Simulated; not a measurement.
# ZrZn, r2SCAN: a self-consistent calculation at fixed positions

Program: an electronic-structure code (development build), plane waves with its own PAW datasets. The cell is a known structure type with other elements put in, at an estimated volume. It was generated, and needn't be a real material.

## Input

Lengths are in Å, energies in eV and positions fractional. Keys for the starting density, mixing and convergence are left out.

```yaml
crystal:
  lattice:
    - [0.0, 2.573687, 2.573687]
    - [2.573687, 0.0, 2.573687]
    - [2.573687, 2.573687, 0.0]
  atoms:
    - { symbol: Zr, position: [0.0, 0.0, 0.0] }
    - { symbol: Zn, position: [0.5, 0.5, 0.5] }
kpoints:
  mp_grid: { grid: [6, 6, 6], shift: [0.0, 0.0, 0.0] }
magnetization:
  spin_polarized: false
scf:
  occupations: { method: fermi_dirac, width: 0.1129 }
  lower_state_search: "off"
hamiltonian:
  pseudopotentials: { kind: paw }
  xc: r2scan
basis:
  ecutwfc: 500
```

## Result

- Free energy: -7520.0397 eV per cell, -3760.0198 eV per atom (its zero depends on the PAW datasets)
- Energy extrapolated to zero smearing: -7519.9962 eV per cell
- Valence electrons: 24
- k-points at the start of the run: 16
- Spin: not polarised

Electrons near each atom are the smooth valence density's integral over a sphere (radii in Å: Zr 1.40, Zn 1.40). The spheres may overlap, only waves up to 11 Å⁻¹ are summed, and the values aren't ionic charges.

| Atom | Electrons |
|---|---|
| Zr 1 | 10.24 |
| Zn 2 | 11.85 |

Long-wave Fourier components of the smooth valence density, as the integral over the cell of the density times exp(-iG·r), in electrons:

| h k l | d, Å | Re | Im |
|---|---|---|---|
| 0 0 1 | 2.972 | -2.58 | 0.00 |
| 0 1 0 | 2.972 | -2.58 | 0.00 |
| 1 0 0 | 2.972 | -2.58 | 0.00 |
| 1 1 1 | 2.972 | -2.58 | 0.00 |
| 0 1 1 | 2.574 | 12.4 | 0.00 |
| 1 0 1 | 2.574 | 12.4 | 0.00 |
| 1 1 0 | 2.574 | 12.4 | 0.00 |
| 0 1 -1 | 1.820 | 8.44 | 0.00 |
| 1 0 -1 | 1.820 | 8.44 | 0.00 |
| 1 1 2 | 1.820 | 8.44 | 0.00 |
| 1 -1 0 | 1.820 | 8.44 | 0.00 |
| 1 2 1 | 1.820 | 8.44 | 0.00 |
| 2 1 1 | 1.820 | 8.44 | 0.00 |
| 0 1 2 | 1.552 | -3.33 | 0.00 |

This state isn't known to be the ground state.
